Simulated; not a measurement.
# Ga2HSr, PBE: a self-consistent calculation at fixed positions

Program: an electronic-structure code (development build), plane waves with its own PAW datasets. The cell is a crystal's, with a point defect. It was generated, and needn't be a real material.

## Input

Lengths are in Å, energies in eV and positions fractional. Keys for the starting density, mixing and convergence are left out.

```yaml
crystal:
  lattice:
    - [2.295522, 3.694941, 0.090482]
    - [-2.256292, 3.672291, 0.049053]
    - [0.044313, 0.086169, 4.663084]
  atoms:
    - { symbol: Ga, position: [0.320345, 0.339628, 0.473445] }
    - { symbol: Ga, position: [0.66933, 0.663882, 0.532865] }
    - { symbol: H, position: [0.667706, 0.663022, 0.898531] }
    - { symbol: Sr, position: [0.998012, 0.992251, 0.998297] }
kpoints:
  mp_grid: { grid: [5, 5, 4], shift: [0.5, 0.5, 0.0] }
magnetization:
  spin_polarized: false
scf:
  occupations: { method: fermi_dirac, width: 0.1499 }
  lower_state_search: "off"
hamiltonian:
  pseudopotentials: { kind: paw }
  xc: pbe
basis:
  ecutwfc: 420
```

## Result

- Free energy: -11127.5701 eV per cell, -2781.8925 eV per atom (its zero depends on the PAW datasets)
- Energy extrapolated to zero smearing: -11127.5032 eV per cell
- Valence electrons: 37
- k-points at the start of the run: 51
- Spin: not polarised

Electrons near each atom are the smooth valence density's integral over a sphere (radii in Å: Ga 1.40, H 0.66, Sr 1.40). The spheres may overlap, only waves up to 11 Å⁻¹ are summed, and the values aren't ionic charges.

| Atom | Electrons |
|---|---|
| Ga 1 | 12.07 |
| Ga 2 | 12.20 |
| H 3 | 0.65 |
| Sr 4 | 8.02 |

Long-wave Fourier components of the smooth valence density, as the integral over the cell of the density times exp(-iG·r), in electrons:

| h k l | d, Å | Re | Im |
|---|---|---|---|
| 0 0 1 | 4.660 | -14.0 | 0.99 |
| 1 0 0 | 3.888 | -3.85 | 0.46 |
| 0 1 0 | 3.854 | -5.27 | 1.08 |
| 1 1 0 | 3.682 | -5.13 | -0.54 |
| 1 0 1 | 3.039 | 9.22 | 0.45 |
| 0 1 1 | 2.976 | 10.4 | 0.32 |
| 0 1 -1 | 2.964 | 16.8 | 0.96 |
| 1 1 1 | 2.943 | 16.5 | -0.33 |
| 1 0 -1 | 2.935 | 15.6 | 1.26 |
| 1 1 -1 | 2.838 | 9.81 | 0.21 |
| 0 0 2 | 2.330 | 17.9 | 0.12 |
| 1 -1 0 | 2.276 | 18.7 | 0.53 |
| 2 1 0 | 2.169 | 17.8 | 0.99 |
| 1 2 0 | 2.151 | 17.8 | 0.46 |

This state isn't known to be the ground state.
